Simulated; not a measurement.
# Au2Bi2C2Ca2, Hartree-Fock: a self-consistent calculation at fixed positions

Program: an electronic-structure code (development build), plane waves with its own PAW datasets. The cell is a known structure type with other elements put in, at an estimated volume. It was generated, and needn't be a real material.

## Input

Lengths are in Å, energies in eV and positions fractional. Keys for the starting density, mixing and convergence are left out.

```yaml
crystal:
  lattice:
    - [2.767607, 2.767607, 0.0]
    - [2.767607, -2.767607, 0.0]
    - [0.0, 0.0, -14.034245]
  atoms:
    - { symbol: Au, position: [0.25, 0.25, 0.0] }
    - { symbol: Au, position: [0.75, 0.75, 0.0] }
    - { symbol: Bi, position: [0.25, 0.75, 0.9051] }
    - { symbol: Bi, position: [0.75, 0.25, 0.0949] }
    - { symbol: C, position: [0.25, 0.25, 0.5] }
    - { symbol: C, position: [0.75, 0.75, 0.5] }
    - { symbol: Ca, position: [0.25, 0.75, 0.5994] }
    - { symbol: Ca, position: [0.75, 0.25, 0.4006] }
kpoints:
  mp_grid: { grid: [3, 3, 1], shift: [0, 0, 0] }
magnetization:
  spin_polarized: false
scf:
  occupations: { method: fermi_dirac }
hamiltonian:
  pseudopotentials: { kind: paw }
  xc: hf
basis:
  ecutwfc: 420
```

## Result

The hybrid ran on the mesh above. Its free energy and density were then corrected to a 5×5×2 mesh, by adding the change that a PBE run showed between the two meshes.

- Free energy: -54622.6388 eV per cell, -6827.8298 eV per atom (its zero depends on the PAW datasets)
- Valence electrons: 96
- k-points at the start of the run: 3
- Spin: not polarised

Electrons near each atom are the smooth valence density's integral over a sphere (radii in Å: Au 1.40, Bi 1.40, C 1.06, Ca 1.40). The spheres may overlap, only waves up to 11 Å⁻¹ are summed, and the values aren't ionic charges.

| Atom | Electrons |
|---|---|
| Au 1 | 19.02 |
| Au 2 | 19.02 |
| Bi 3 | 13.64 |
| Bi 4 | 13.64 |
| C 5 | 3.34 |
| C 6 | 3.34 |
| Ca 7 | 8.55 |
| Ca 8 | 8.55 |

Long-wave Fourier components of the smooth valence density, as its integral over the cell times exp(-iG·r), in electrons:

| h k l | d, Å | Re | Im |
|---|---|---|---|
| 0 0 1 | 14.034 | 37.6 | 0.00 |
| 0 0 2 | 7.017 | 57.2 | 0.00 |
| 0 0 3 | 4.678 | 23.1 | 0.00 |
| 0 1 1 | 3.770 | -18.6 | 0.00 |
| 0 1 -1 | 3.770 | 18.6 | 0.00 |
| 1 0 1 | 3.770 | 18.6 | 0.00 |
| 1 0 -1 | 3.770 | -18.6 | 0.00 |
| 0 0 4 | 3.509 | 8.17 | 0.00 |
| 0 1 2 | 3.418 | -5.01 | 0.00 |
| 0 1 -2 | 3.418 | 5.01 | 0.00 |
| 1 0 2 | 3.418 | 5.01 | 0.00 |
| 1 0 -2 | 3.418 | -5.01 | 0.00 |
| 0 1 3 | 3.002 | -26.0 | 0.00 |
| 0 1 -3 | 3.002 | 26.0 | 0.00 |

This state isn't known to be the ground state.
